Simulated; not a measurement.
# Ir4Al4Ca4, PBE: a self-consistent calculation at fixed positions

Program: an electronic-structure code (development build), plane waves with its own PAW datasets. The cell is a known structure type with other elements put in, then strained and with its atoms displaced. It was generated, and needn't be a real material.

## Input

Lengths are in Å, energies in eV and positions fractional. Keys for the starting density, mixing and convergence are left out.

```yaml
crystal:
  lattice:
    - [6.954021, -0.010759, 0.275817]
    - [-0.006441, 4.342872, -0.067784]
    - [0.298763, -0.122644, 7.738055]
  atoms:
    - { symbol: Ir, position: [0.783995, 0.238162, 0.382936] }
    - { symbol: Ir, position: [0.709217, 0.749647, 0.883706] }
    - { symbol: Ir, position: [0.292115, 0.249052, 0.11343] }
    - { symbol: Ir, position: [0.211362, 0.751645, 0.617235] }
    - { symbol: Al, position: [0.147137, 0.235866, 0.430827] }
    - { symbol: Al, position: [0.361282, 0.755326, 0.9348] }
    - { symbol: Al, position: [0.644517, 0.24867, 0.065282] }
    - { symbol: Al, position: [0.851376, 0.752931, 0.572856] }
    - { symbol: Ca, position: [0.482135, 0.734939, 0.324217] }
    - { symbol: Ca, position: [0.022729, 0.229132, 0.823646] }
    - { symbol: Ca, position: [0.97674, 0.759317, 0.176549] }
    - { symbol: Ca, position: [0.523671, 0.248346, 0.678774] }
kpoints:
  mp_grid: { grid: [3, 4, 3], shift: [0.5, 0.5, 0.0] }
magnetization:
  spin_polarized: false
scf:
  occupations: { method: fermi_dirac }
  lower_state_search: "off"
hamiltonian:
  pseudopotentials: { kind: paw }
  xc: pbe
basis:
  ecutwfc: 420
```

## Result

- Free energy: -57166.2856 eV per cell, -4763.8571 eV per atom (its zero depends on the PAW datasets)
- Energy extrapolated to zero smearing: -57166.2133 eV per cell
- Valence electrons: 120
- k-points at the start of the run: 18
- Spin: not polarised

Electrons near each atom are the smooth valence density's integral over a sphere (radii in Å: Ir 1.40, Al 1.40, Ca 1.40). The spheres may overlap, only waves up to 11 Å⁻¹ are summed, and the values aren't ionic charges.

| Atom | Electrons |
|---|---|
| Ir 1 | 16.02 |
| Ir 2 | 16.10 |
| Ir 3 | 16.08 |
| Ir 4 | 16.02 |
| Al 5 | 2.23 |
| Al 6 | 2.36 |
| Al 7 | 2.34 |
| Al 8 | 2.27 |
| Ca 9 | 8.61 |
| Ca 10 | 8.61 |
| Ca 11 | 8.60 |
| Ca 12 | 8.61 |

Long-wave Fourier components of the smooth valence density, as its integral over the cell times exp(-iG·r), in electrons:

| h k l | d, Å | Re | Im |
|---|---|---|---|
| 0 0 1 | 7.717 | 0.44 | 0.34 |
| 1 0 0 | 6.938 | -1.15 | 0.54 |
| 1 0 1 | 5.372 | 0.11 | -0.01 |
| 1 0 -1 | 4.970 | -0.71 | -0.54 |
| 0 1 0 | 4.341 | 2.18 | 0.06 |
| 0 0 2 | 3.859 | -8.09 | 0.19 |
| 0 1 -1 | 3.835 | 10.2 | -0.71 |
| 0 1 1 | 3.734 | -9.92 | 0.22 |
| 1 -1 0 | 3.682 | 2.08 | 0.14 |
| 1 1 0 | 3.678 | 1.96 | 1.04 |
| 1 0 2 | 3.490 | -39.5 | -1.00 |
| 2 0 0 | 3.469 | -16.8 | -0.84 |
| 1 -1 1 | 3.415 | 32.2 | -0.89 |
| 1 1 1 | 3.340 | -30.1 | -0.91 |

This state isn't known to be the ground state.
